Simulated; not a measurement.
# Ag4Y2In, LDA: a self-consistent calculation at fixed positions

Program: an electronic-structure code (development build), plane waves with its own PAW datasets. The cell is a crystal's, with a point defect. It was generated, and needn't be a real material.

## Input

Lengths are in Å, energies in eV and positions fractional. Keys for the starting density, mixing and convergence are left out.

```yaml
crystal:
  lattice:
    - [-3.364188, 6.971257, 3.536318]
    - [3.576844, 0.054159, 3.640657]
    - [3.568889, 3.556922, 0.062114]
  atoms:
    - { symbol: Ag, position: [0.121687, 0.402324, 0.193639] }
    - { symbol: Ag, position: [0.635841, 0.875085, 0.279311] }
    - { symbol: Ag, position: [0.382017, 0.114695, 0.757261] }
    - { symbol: Ag, position: [0.856415, 0.624036, 0.777959] }
    - { symbol: "Y", position: [0.236176, 0.74723, 0.501571] }
    - { symbol: "Y", position: [0.758084, 0.235767, 0.529564] }
    - { symbol: In, position: [0.017134, 0.017897, 0.963964] }
kpoints:
  mp_grid: { grid: [3, 4, 5], shift: [0.5, 0.5, 0.5] }
magnetization:
  spin_polarized: false
scf:
  occupations: { method: gaussian, width: 0.0648 }
  lower_state_search: "off"
hamiltonian:
  pseudopotentials: { kind: paw }
  xc: lda
basis:
  ecutwfc: 420
```

## Result

- Free energy: -42780.9849 eV per cell, -6111.5693 eV per atom (its zero depends on the PAW datasets)
- Energy extrapolated to zero smearing: -42780.9793 eV per cell
- Valence electrons: 111
- k-points at the start of the run: 30
- Spin: not polarised

Electrons near each atom are the smooth valence density's integral over a sphere (radii in Å: Ag 1.40, Y 1.40, In 1.40). The spheres may overlap, only waves up to 11 Å⁻¹ are summed, and the values aren't ionic charges.

| Atom | Electrons |
|---|---|
| Ag 1 | 18.11 |
| Ag 2 | 18.00 |
| Ag 3 | 18.02 |
| Ag 4 | 18.07 |
| Y 5 | 8.79 |
| Y 6 | 8.82 |
| In 7 | 11.47 |

Long-wave Fourier components of the smooth valence density, as its integral over the cell times exp(-iG·r), in electrons:

| h k l | d, Å | Re | Im |
|---|---|---|---|
| 1 0 0 | 8.010 | 12.1 | 1.81 |
| 0 1 0 | 4.329 | 9.09 | 1.61 |
| 0 1 1 | 4.320 | 4.49 | -0.70 |
| 1 0 1 | 4.256 | 14.0 | -5.26 |
| 1 1 1 | 4.169 | -4.84 | -0.34 |
| 1 -1 0 | 4.084 | -6.13 | 0.40 |
| 0 0 1 | 4.074 | 1.30 | 4.44 |
| 2 0 0 | 4.005 | -7.85 | -2.82 |
| 1 1 0 | 3.582 | -35.3 | 0.09 |
| 1 -1 -1 | 3.517 | -34.4 | -3.56 |
| 2 0 1 | 3.507 | -33.5 | -0.59 |
| 2 1 1 | 3.286 | 2.23 | 5.82 |
| 1 0 -1 | 3.220 | 13.6 | -4.19 |
| 2 -1 0 | 3.199 | 5.89 | 6.00 |

This state isn't known to be the ground state.
